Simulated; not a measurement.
# N16Be8Si8, r2SCAN: a self-consistent calculation at fixed positions

Program: an electronic-structure code (development build), plane waves with its own PAW datasets. The cell is strained, with displaced atoms. It was generated, and needn't be a real material.

## Input

Lengths are in Å, energies in eV and positions fractional. Keys for the starting density, mixing and convergence are left out.

```yaml
crystal:
  lattice:
    - [4.91743, 0.00047, -0.005242]
    - [-0.00438, 5.670369, 4.628125]
    - [-0.005466, -5.657359, 4.612129]
  atoms:
    - { symbol: "N", position: [0.08509, 0.256299, 0.133821] }
    - { symbol: "N", position: [0.051329, 0.728467, 0.617672] }
    - { symbol: "N", position: [0.95544, 0.891063, 0.986595] }
    - { symbol: "N", position: [0.912014, 0.37967, 0.510492] }
    - { symbol: "N", position: [0.369141, 0.756171, 0.141388] }
    - { symbol: "N", position: [0.437907, 0.246409, 0.619316] }
    - { symbol: "N", position: [0.595805, 0.390999, 0.983689] }
    - { symbol: "N", position: [0.585122, 0.870807, 0.491225] }
    - { symbol: Be, position: [0.07912, 0.80627, 0.218784] }
    - { symbol: Be, position: [0.10957, 0.319346, 0.67991] }
    - { symbol: Be, position: [0.910411, 0.430362, 0.044371] }
    - { symbol: Be, position: [0.899337, 0.924565, 0.562786] }
    - { symbol: Be, position: [0.423746, 0.303775, 0.183096] }
    - { symbol: Be, position: [0.423532, 0.817137, 0.699758] }
    - { symbol: Be, position: [0.609722, 0.921411, 0.05642] }
    - { symbol: Be, position: [0.615016, 0.440522, 0.572632] }
    - { symbol: "N", position: [0.096702, 0.009958, 0.383133] }
    - { symbol: "N", position: [0.069601, 0.488831, 0.894704] }
    - { symbol: "N", position: [0.86692, 0.63277, 0.240734] }
    - { symbol: "N", position: [0.917447, 0.131818, 0.747116] }
    - { symbol: "N", position: [0.393924, 0.508292, 0.388081] }
    - { symbol: "N", position: [0.437175, 0.000702, 0.863199] }
    - { symbol: "N", position: [0.595536, 0.120444, 0.235826] }
    - { symbol: "N", position: [0.565028, 0.639434, 0.752495] }
    - { symbol: Si, position: [0.051625, 0.57623, 0.438682] }
    - { symbol: Si, position: [0.09581, 0.069821, 0.921744] }
    - { symbol: Si, position: [0.954635, 0.175886, 0.304578] }
    - { symbol: Si, position: [0.921634, 0.68486, 0.794193] }
    - { symbol: Si, position: [0.426245, 0.059246, 0.43226] }
    - { symbol: Si, position: [0.403231, 0.535437, 0.953729] }
    - { symbol: Si, position: [0.577225, 0.718219, 0.324205] }
    - { symbol: Si, position: [0.552153, 0.195774, 0.8258] }
kpoints:
  mp_grid: { grid: [4, 3, 3], shift: [0.5, 0.0, 0.0] }
magnetization:
  spin_polarized: false
scf:
  occupations: { method: fermi_dirac }
  lower_state_search: "off"
hamiltonian:
  pseudopotentials: { kind: paw }
  xc: r2scan
basis:
  ecutwfc: 500
```

## Result

- Free energy: -12048.7683 eV per cell, -376.5240 eV per atom (its zero depends on the PAW datasets)
- Energy extrapolated to zero smearing: -12048.7683 eV per cell
- Valence electrons: 128
- k-points at the start of the run: 18
- Spin: not polarised

Electrons near each atom are the smooth valence density's integral over a sphere (radii in Å: N 1.02, Be 1.31, Si 1.40). The spheres may overlap, only waves up to 11 Å⁻¹ are summed, and the values aren't ionic charges.

| Atom | Electrons |
|---|---|
| N 1 | 5.40 |
| N 2 | 5.68 |
| N 3 | 5.32 |
| N 4 | 5.34 |
| N 5 | 5.30 |
| N 6 | 5.39 |
| N 7 | 5.67 |
| N 8 | 5.64 |
| Be 9 | 3.94 |
| Be 10 | 3.46 |
| Be 11 | 4.35 |
| Be 12 | 3.45 |
| Be 13 | 3.18 |
| Be 14 | 3.69 |
| Be 15 | 3.01 |
| Be 16 | 3.71 |
| N 17 | 5.50 |
| N 18 | 5.40 |
| N 19 | 5.39 |
| N 20 | 5.27 |
| N 21 | 5.16 |
| N 22 | 5.46 |
| N 23 | 5.27 |
| N 24 | 5.25 |
| Si 25 | 6.17 |
| Si 26 | 5.98 |
| Si 27 | 5.94 |
| Si 28 | 5.77 |
| Si 29 | 5.91 |
| Si 30 | 6.05 |
| Si 31 | 6.80 |
| Si 32 | 6.18 |

Long-wave Fourier components of the smooth valence density, as the integral over the cell of the density times exp(-iG·r), in electrons:

| h k l | d, Å | Re | Im |
|---|---|---|---|
| 0 1 0 | 7.170 | 0.03 | 0.24 |
| 0 0 1 | 7.150 | -0.74 | 0.63 |
| 0 1 -1 | 5.664 | -1.80 | -1.08 |
| 1 0 0 | 4.917 | 0.84 | 0.28 |
| 0 1 1 | 4.620 | 1.19 | -2.73 |
| 1 -1 0 | 4.058 | -0.73 | -0.36 |
| 1 0 -1 | 4.055 | 2.39 | -0.62 |
| 1 1 0 | 4.052 | -1.15 | -1.22 |
| 1 0 1 | 4.048 | -0.85 | -1.28 |
| 1 1 -1 | 3.714 | 6.49 | 0.05 |
| 1 -1 1 | 3.713 | 3.37 | -0.78 |
| 0 2 0 | 3.585 | 0.11 | -4.15 |
| 0 0 2 | 3.575 | 0.59 | 4.17 |
| 0 2 -1 | 3.499 | 2.87 | 1.36 |

This state isn't known to be the ground state.
